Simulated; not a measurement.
# Ga3SnS4, a composed functional: a self-consistent calculation at fixed positions

Program: an electronic-structure code (development build), plane waves with its own PAW datasets. The cell is a crystal's, with a point defect. It was generated, and needn't be a real material.

## Input

Lengths are in Å, energies in eV and positions fractional. Keys for the starting density, mixing and convergence are left out.

```yaml
crystal:
  lattice:
    - [3.527913, 0.012188, -0.008148]
    - [-1.753402, 3.154513, -0.068763]
    - [-0.03459, -0.357054, 15.150056]
  atoms:
    - { symbol: Ga, position: [0.288911, 0.643372, 0.902818] }
    - { symbol: Ga, position: [0.71838, 0.347413, 0.409239] }
    - { symbol: Sn, position: [0.350943, 0.749449, 0.598327] }
    - { symbol: Ga, position: [0.655951, 0.338288, 0.111398] }
    - { symbol: S, position: [0.300307, 0.62759, 0.176142] }
    - { symbol: S, position: [0.720886, 0.316765, 0.676407] }
    - { symbol: S, position: [0.296089, 0.679183, 0.33929] }
    - { symbol: S, position: [0.746966, 0.37317, 0.828314] }
kpoints:
  mp_grid: { grid: [6, 6, 2], shift: [0.0, 0.0, 0.0] }
magnetization:
  spin_polarized: false
scf:
  occupations: { method: fermi_dirac }
  lower_state_search: "off"
hamiltonian:
  pseudopotentials: { kind: paw }
  xc: { exchange: r2scan, correlation: pbe }
basis:
  ecutwfc: 500
```

## Result

- Free energy: -21028.4628 eV per cell, -2628.5578 eV per atom (its zero depends on the PAW datasets)
- Energy extrapolated to zero smearing: -21028.4155 eV per cell
- Valence electrons: 77
- k-points at the start of the run: 40
- Spin: not polarised

Electrons near each atom are the smooth valence density's integral over a sphere (radii in Å: Ga 1.40, Sn 1.40, S 1.32). The spheres may overlap, only waves up to 11 Å⁻¹ are summed, and the values aren't ionic charges.

| Atom | Electrons |
|---|---|
| Ga 1 | 12.20 |
| Ga 2 | 12.16 |
| Sn 3 | 12.53 |
| Ga 4 | 12.18 |
| S 5 | 5.56 |
| S 6 | 5.81 |
| S 7 | 5.54 |
| S 8 | 5.67 |

Long-wave Fourier components of the smooth valence density, as its integral over the cell times exp(-iG·r), in electrons:

| h k l | d, Å | Re | Im |
|---|---|---|---|
| 0 0 1 | 15.138 | -1.96 | 0.29 |
| 0 0 2 | 7.569 | 4.00 | -0.69 |
| 0 0 3 | 5.046 | -3.85 | -0.11 |
| 0 0 4 | 3.784 | -36.6 | 5.44 |
| 0 1 0 | 3.158 | -22.5 | 0.22 |
| 0 1 -1 | 3.121 | 5.59 | -3.51 |
| 1 0 0 | 3.089 | -16.4 | 1.23 |
| 1 -1 0 | 3.071 | -29.9 | -2.02 |
| 0 1 1 | 3.063 | -14.6 | 1.95 |
| 1 0 -1 | 3.042 | -9.23 | -4.34 |
| 0 0 5 | 3.027 | 0.08 | 2.22 |
| 1 -1 1 | 3.021 | -5.40 | -0.98 |
| 1 0 1 | 3.011 | 9.32 | -2.17 |
| 1 -1 -1 | 2.999 | 13.0 | 3.05 |

This state isn't known to be the ground state.
